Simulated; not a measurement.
# Cd4Au4Eu4, PBE: a self-consistent calculation at fixed positions

Program: an electronic-structure code (development build), plane waves with its own PAW datasets. The cell is strained, with displaced atoms. It was generated, and needn't be a real material.

## Input

Lengths are in Å, energies in eV and positions fractional. Keys for the starting density, mixing and convergence are left out.

```yaml
crystal:
  lattice:
    - [7.482111, -0.000221, 0.128682]
    - [-0.000132, 4.546346, -0.03633]
    - [0.149708, -0.07084, 8.827131]
  atoms:
    - { symbol: Cd, position: [0.152716, 0.248035, 0.063424] }
    - { symbol: Cd, position: [0.35081, 0.762311, 0.556732] }
    - { symbol: Cd, position: [0.651276, 0.23701, 0.44176] }
    - { symbol: Cd, position: [0.855338, 0.733982, 0.93648] }
    - { symbol: Au, position: [0.261157, 0.261821, 0.372901] }
    - { symbol: Au, position: [0.238219, 0.756641, 0.881017] }
    - { symbol: Au, position: [0.760549, 0.24835, 0.12376] }
    - { symbol: Au, position: [0.746636, 0.752317, 0.625266] }
    - { symbol: Eu, position: [0.03364, 0.253823, 0.693961] }
    - { symbol: Eu, position: [0.462871, 0.762487, 0.184951] }
    - { symbol: Eu, position: [0.536574, 0.256771, 0.815198] }
    - { symbol: Eu, position: [0.964753, 0.728188, 0.315075] }
kpoints:
  mp_grid: { grid: [3, 4, 2], shift: [0.5, 0.0, 0.0] }
magnetization:
  spin_polarized: false
scf:
  occupations: { method: fermi_dirac }
  lower_state_search: "off"
hamiltonian:
  pseudopotentials: { kind: paw }
  xc: pbe
basis:
  ecutwfc: 420
```

## Result

- Free energy: -120662.1323 eV per cell, -10055.1777 eV per atom (its zero depends on the PAW datasets)
- Energy extrapolated to zero smearing: -120660.3448 eV per cell
- Valence electrons: 224
- k-points at the start of the run: 14
- Spin: not polarised

Electrons near each atom are the smooth valence density's integral over a sphere (radii in Å: Cd 1.40, Au 1.40, Eu 1.40). The spheres may overlap, only waves up to 11 Å⁻¹ are summed, and the values aren't ionic charges.

| Atom | Electrons |
|---|---|
| Cd 1 | 18.80 |
| Cd 2 | 18.76 |
| Cd 3 | 18.77 |
| Cd 4 | 18.79 |
| Au 5 | 17.86 |
| Au 6 | 17.86 |
| Au 7 | 17.85 |
| Au 8 | 17.86 |
| Eu 9 | 14.69 |
| Eu 10 | 14.70 |
| Eu 11 | 14.69 |
| Eu 12 | 14.69 |

Long-wave Fourier components of the smooth valence density, as its integral over the cell times exp(-iG·r), in electrons:

| h k l | d, Å | Re | Im |
|---|---|---|---|
| 0 0 1 | 8.822 | 1.06 | -0.37 |
| 1 0 0 | 7.479 | 1.24 | -0.27 |
| 1 0 1 | 5.803 | 18.5 | -0.02 |
| 1 0 -1 | 5.611 | 22.4 | -2.56 |
| 0 1 0 | 4.546 | -0.55 | -0.19 |
| 0 0 2 | 4.411 | 13.0 | 1.25 |
| 0 1 -1 | 4.068 | 18.4 | -1.00 |
| 0 1 1 | 4.015 | -21.5 | -0.20 |
| 1 1 0 | 3.885 | -3.89 | -0.02 |
| 1 -1 0 | 3.884 | -4.97 | -2.25 |
| 1 0 2 | 3.858 | 12.8 | -0.02 |
| 1 0 -2 | 3.744 | -15.6 | -1.50 |
| 2 0 0 | 3.739 | -32.4 | 2.01 |
| 1 -1 1 | 3.597 | 6.47 | -0.20 |

This state isn't known to be the ground state.
